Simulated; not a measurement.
# As2AuRhLa2, r2SCAN with spin-orbit coupling: a self-consistent calculation at fixed positions

Program: an electronic-structure code (development build), plane waves with its own PAW datasets. The cell is a crystal's, with a point defect. It was generated, and needn't be a real material.

## Input

Lengths are in Å, energies in eV and positions fractional. Keys for the starting density, mixing and convergence are left out.

```yaml
crystal:
  lattice:
    - [0.003245, 4.224353, -0.005955]
    - [4.239397, 0.003245, -0.002319]
    - [2.125461, 2.12443, -7.560114]
  atoms:
    - { symbol: As, position: [0.988401, 0.015056, 0.986191] }
    - { symbol: As, position: [0.760785, 0.247053, 0.507562] }
    - { symbol: Au, position: [0.140758, 0.180216, 0.672029] }
    - { symbol: Rh, position: [0.886748, 0.409954, 0.175064] }
    - { symbol: La, position: [0.582179, 0.584374, 0.845756] }
    - { symbol: La, position: [0.342777, 0.819355, 0.345418] }
kpoints:
  mp_grid: { grid: [5, 5, 3], shift: [0.0, 0.5, 0.5] }
magnetization:
  noncollinear: true
  spin_orbit: true
scf:
  occupations: { method: fermi_dirac }
hamiltonian:
  pseudopotentials: { kind: paw_fr }
  xc: r2scan
basis:
  ecutwfc: 500
```

## Result

- Free energy: -41778.2774 eV per cell, -6963.0462 eV per atom (its zero depends on the PAW datasets)
- Energy extrapolated to zero smearing: -41778.2289 eV per cell
- Valence electrons: 88
- k-points at the start of the run: 38
- Spin: spinor wavefunctions, with every site's spin moment under 0.01 μB

Electrons near each atom are the smooth valence density's integral over a sphere (radii in Å: As 1.40, Au 1.40, Rh 1.40, La 1.40). The spheres may overlap, only waves up to 11 Å⁻¹ are summed, and the values aren't ionic charges.

| Atom | Electrons |
|---|---|
| As 1 | 14.43 |
| As 2 | 14.47 |
| Au 3 | 18.27 |
| Rh 4 | 16.36 |
| La 5 | 8.20 |
| La 6 | 8.17 |

Long-wave Fourier components of the smooth valence density, as its integral over the cell times exp(-iG·r), in electrons:

| h k l | d, Å | Re | Im |
|---|---|---|---|
| 0 0 1 | 7.556 | -1.08 | 3.24 |
| 0 1 1 | 4.083 | 7.20 | 22.3 |
| 0 1 0 | 4.081 | 4.42 | -24.6 |
| 1 0 1 | 4.071 | 20.4 | 1.37 |
| 1 0 0 | 4.065 | 23.2 | 8.17 |
| 0 0 2 | 3.778 | 3.64 | -10.5 |
| 0 1 2 | 3.245 | -7.05 | -0.51 |
| 0 1 -1 | 3.242 | -6.36 | 1.61 |
| 1 0 2 | 3.241 | 4.19 | -4.96 |
| 1 0 -1 | 3.232 | -0.54 | 2.47 |
| 1 1 1 | 2.995 | 1.10 | 0.11 |
| 1 -1 0 | 2.990 | 0.61 | 4.48 |
| 1 1 2 | 2.787 | 11.5 | 23.0 |
| 1 -1 1 | 2.781 | 9.80 | 22.8 |

This state isn't known to be the ground state.
